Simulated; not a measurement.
# Mn2O4, PBE +U with spin-orbit coupling: a self-consistent calculation at fixed positions

Program: an electronic-structure code (development build), plane waves with its own PAW datasets. The cell is a known structure type with other elements put in, at an estimated volume. It was generated, and needn't be a real material.

## Input

Lengths are in Å, energies in eV and positions fractional. Keys for the starting density, mixing and convergence are left out.

```yaml
crystal:
  lattice:
    - [4.46074113, 0.0, 0.0]
    - [0.0, 4.46074113, 0.0]
    - [0.0, 0.0, 2.93227566]
  atoms:
    - { symbol: Mn, position: [0.0, 0.0, 0.0] }
    - { symbol: Mn, position: [0.5, 0.5, 0.5] }
    - { symbol: O, position: [0.304, 0.304, 0.0] }
    - { symbol: O, position: [0.696, 0.696, 0.0] }
    - { symbol: O, position: [0.804, 0.196, 0.5] }
    - { symbol: O, position: [0.196, 0.804, 0.5] }
kpoints:
  mp_grid: { grid: [4, 4, 6], shift: [0.5, 0.5, 0.0] }
magnetization:
  noncollinear: true
  spin_orbit: true
scf:
  occupations: { method: gaussian, width: 0.0571 }
hamiltonian:
  pseudopotentials: { kind: paw_fr }
  xc: pbe
  hubbard:
    projectors: all-electron-ortho-atomic
    sites: [{ species: Mn, l: d, u_eff: 6.03 }]
basis:
  ecutwfc: 420
```

## Result

- Free energy: -10055.0806 eV per cell, -1675.8468 eV per atom (its zero depends on the PAW datasets)
- Energy extrapolated to zero smearing: -10055.0802 eV per cell
- Valence electrons: 54
- k-points at the start of the run: 48 (the crystal's symmetry wasn't imposed)
- Spin: spinor wavefunctions, with every site's spin moment under 0.01 μB

Electrons near each atom are the smooth valence density's integral over a sphere (radii in Å: Mn 1.40, O 0.95). The spheres may overlap, only waves up to 11 Å⁻¹ are summed, and the values aren't ionic charges.

| Atom | Electrons |
|---|---|
| Mn 1 | 15.65 |
| Mn 2 | 15.63 |
| O 3 | 5.69 |
| O 4 | 5.69 |
| O 5 | 5.67 |
| O 6 | 5.67 |

Eigenvalues of the Hubbard occupation matrices (spin and orbital together):

- Mn 1 3d: 0.13 0.13 0.30 0.30 0.31 0.31 0.86 0.86 0.99 0.99
- Mn 2 3d: 0.13 0.13 0.36 0.36 0.36 0.36 0.73 0.73 0.99 0.99

Long-wave Fourier components of the smooth valence density, as its integral over the cell times exp(-iG·r), in electrons:

| h k l | d, Å | Re | Im |
|---|---|---|---|
| 0 1 0 | 4.461 | 0.03 | 0.00 |
| 1 0 0 | 4.461 | 0.03 | 0.00 |
| 1 1 0 | 3.154 | 22.9 | 0.00 |
| 1 -1 0 | 3.154 | 23.0 | 0.00 |
| 0 1 1 | 2.450 | 12.7 | 0.00 |
| 0 1 -1 | 2.450 | 12.7 | 0.00 |
| 1 0 1 | 2.450 | 12.7 | 0.00 |
| 1 0 -1 | 2.450 | 12.7 | 0.00 |
| 0 2 0 | 2.230 | 5.82 | 0.00 |
| 2 0 0 | 2.230 | 5.82 | 0.00 |
| 1 1 1 | 2.148 | -11.7 | 0.00 |
| 1 1 -1 | 2.148 | -11.7 | 0.00 |
| 1 -1 1 | 2.148 | 11.7 | 0.00 |
| 1 -1 -1 | 2.148 | 11.7 | 0.00 |

A later search on this cell and these settings reached a state 838 meV per atom lower, so the state above isn't the ground state.
